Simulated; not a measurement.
# Sr2GaTaO6, r2SCAN: a self-consistent calculation at fixed positions

Program: an electronic-structure code (development build), plane waves with its own PAW datasets. The cell matches entry 2100516 of the Crystallography Open Database, at 0.989 times its volume per atom.

## Input

Lengths are in Å, energies in eV and positions fractional. Keys for the starting density, mixing and convergence are left out.

```yaml
crystal:
  lattice:
    - [0.0, 5.554826, 0.0]
    - [5.554826, 0.0, 0.0]
    - [2.777413, 2.777413, -3.932883]
  atoms:
    - { symbol: Sr, position: [0.75, 0.25, 0.5] }
    - { symbol: Sr, position: [0.25, 0.75, 0.5] }
    - { symbol: Ga, position: [0.0, 0.0, 0.0] }
    - { symbol: Ta, position: [0.5, 0.5, 0.0] }
    - { symbol: O, position: [0.2499, 0.2499, 0.5002] }
    - { symbol: O, position: [0.7501, 0.7501, 0.4998] }
    - { symbol: O, position: [0.2327, 0.2671, 0.0] }
    - { symbol: O, position: [0.2671, 0.7673, 0.0] }
    - { symbol: O, position: [0.7673, 0.7329, 0.0] }
    - { symbol: O, position: [0.7329, 0.2327, 0.0] }
kpoints:
  mp_grid: { grid: [4, 4, 5], shift: [0.5, 0.5, 0.5] }
magnetization:
  spin_polarized: false
scf:
  occupations: { method: fermi_dirac, width: 0.0266 }
  lower_state_search: "off"
hamiltonian:
  pseudopotentials: { kind: paw }
  xc: r2scan
basis:
  ecutwfc: 500
```

## Result

- Free energy: -24271.2181 eV per cell, -2427.1218 eV per atom (its zero depends on the PAW datasets)
- Energy extrapolated to zero smearing: -24271.2181 eV per cell
- Valence electrons: 82
- k-points at the start of the run: 40
- Spin: not polarised

Electrons near each atom are the smooth valence density's integral over a sphere (radii in Å: Sr 1.40, Ga 1.40, Ta 1.40, O 0.95). The spheres may overlap, only waves up to 11 Å⁻¹ are summed, and the values aren't ionic charges.

| Atom | Electrons |
|---|---|
| Sr 1 | 8.03 |
| Sr 2 | 8.03 |
| Ga 3 | 13.01 |
| Ta 4 | 12.06 |
| O 5 | 5.81 |
| O 6 | 5.81 |
| O 7 | 5.81 |
| O 8 | 5.81 |
| O 9 | 5.81 |
| O 10 | 5.81 |

Long-wave Fourier components of the smooth valence density, as the integral over the cell of the density times exp(-iG·r), in electrons:

| h k l | d, Å | Re | Im |
|---|---|---|---|
| 0 1 0 | 4.537 | 1.56 | 0.00 |
| 0 1 1 | 4.537 | 1.56 | 0.00 |
| 1 0 0 | 4.537 | 1.56 | 0.00 |
| 1 0 1 | 4.537 | 1.56 | 0.00 |
| 0 0 1 | 3.933 | 16.6 | 0.00 |
| 1 1 1 | 3.928 | 16.4 | 0.00 |
| 1 -1 0 | 3.928 | 16.4 | 0.00 |
| 1 1 0 | 2.779 | 14.0 | 0.00 |
| 1 1 2 | 2.779 | 14.0 | 0.00 |
| 1 -1 1 | 2.779 | 14.0 | 0.00 |
| 1 -1 -1 | 2.779 | 14.0 | 0.00 |
| 0 2 1 | 2.777 | 14.6 | 0.00 |
| 2 0 1 | 2.777 | 14.6 | 0.00 |
| 0 1 2 | 2.371 | 3.17 | 0.00 |

This state isn't known to be the ground state.
